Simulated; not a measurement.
# Mg3N6Be6, PBE: a self-consistent calculation at fixed positions

Program: an electronic-structure code (development build), plane waves with its own PAW datasets. The cell is a slab in vacuum. It was generated, and needn't be a real material.

## Input

Lengths are in Å, energies in eV and positions fractional. Keys for the starting density, mixing and convergence are left out.

```yaml
crystal:
  lattice:
    - [5.108062, 0.0, 0.0]
    - [2.431974, -5.216338, 0.0]
    - [0.0, 0.0, 13.894011]
  atoms:
    - { symbol: Mg, position: [0.752137, 0.942356, 0.047436] }
    - { symbol: Mg, position: [0.313066, 0.881512, 0.139296] }
    - { symbol: Mg, position: [0.831552, 0.817633, 0.231717] }
    - { symbol: "N", position: [0.942043, 0.238435, 0.077919] }
    - { symbol: "N", position: [0.494937, 0.102233, 0.167323] }
    - { symbol: "N", position: [0.080008, 0.046218, 0.273725] }
    - { symbol: "N", position: [0.580634, 0.731235, 0.014915] }
    - { symbol: "N", position: [0.07475, 0.656393, 0.124149] }
    - { symbol: "N", position: [0.629426, 0.565193, 0.215162] }
    - { symbol: Be, position: [0.231561, 0.650019, 0.012833] }
    - { symbol: Be, position: [0.808764, 0.526609, 0.094186] }
    - { symbol: Be, position: [0.390213, 0.439755, 0.205585] }
    - { symbol: Be, position: [0.273258, 0.331293, 0.090997] }
    - { symbol: Be, position: [0.808291, 0.201882, 0.192081] }
    - { symbol: Be, position: [0.351409, 0.153894, 0.278437] }
kpoints:
  mp_grid: { grid: [4, 4, 1], shift: [0.0, 0.0, 0.0] }
magnetization:
  spin_polarized: false
scf:
  occupations: { method: fermi_dirac }
  lower_state_search: "off"
hamiltonian:
  pseudopotentials: { kind: paw }
  xc: pbe
basis:
  ecutwfc: 420
```

## Result

- Free energy: -8629.5973 eV per cell, -575.3065 eV per atom (its zero depends on the PAW datasets)
- Energy extrapolated to zero smearing: -8629.5054 eV per cell
- Valence electrons: 72
- k-points at the start of the run: 10
- Spin: not polarised

Electrons near each atom are the smooth valence density's integral over a sphere (radii in Å: Mg 1.40, N 1.02, Be 1.31). The spheres may overlap, only waves up to 11 Å⁻¹ are summed, and the values aren't ionic charges.

| Atom | Electrons |
|---|---|
| Mg 1 | 9.96 |
| Mg 2 | 10.11 |
| Mg 3 | 9.81 |
| N 4 | 4.92 |
| N 5 | 5.18 |
| N 6 | 4.76 |
| N 7 | 4.83 |
| N 8 | 5.12 |
| N 9 | 4.88 |
| Be 10 | 2.10 |
| Be 11 | 4.09 |
| Be 12 | 3.06 |
| Be 13 | 2.97 |
| Be 14 | 3.19 |
| Be 15 | 2.60 |

Long-wave Fourier components of the smooth valence density, as the integral over the cell of the density times exp(-iG·r), in electrons:

| h k l | d, Å | Re | Im |
|---|---|---|---|
| 0 0 1 | 13.894 | 38.1 | -47.9 |
| 0 0 2 | 6.947 | -7.99 | -34.8 |
| 0 1 0 | 5.216 | 16.2 | 15.6 |
| 0 1 1 | 4.883 | 16.9 | -1.44 |
| 0 1 -1 | 4.883 | -1.44 | 20.7 |
| 0 0 3 | 4.631 | -9.13 | -4.37 |
| 1 0 0 | 4.630 | 0.84 | 8.92 |
| 1 1 0 | 4.545 | -4.06 | -1.16 |
| 1 0 1 | 4.392 | 1.35 | 4.02 |
| 1 0 -1 | 4.392 | -5.52 | 8.29 |
| 1 1 1 | 4.320 | -4.26 | 1.57 |
| 1 1 -1 | 4.320 | -2.95 | -1.74 |
| 0 1 2 | 4.171 | 5.80 | -7.64 |
| 0 1 -2 | 4.171 | -8.89 | 6.09 |

This state isn't known to be the ground state.
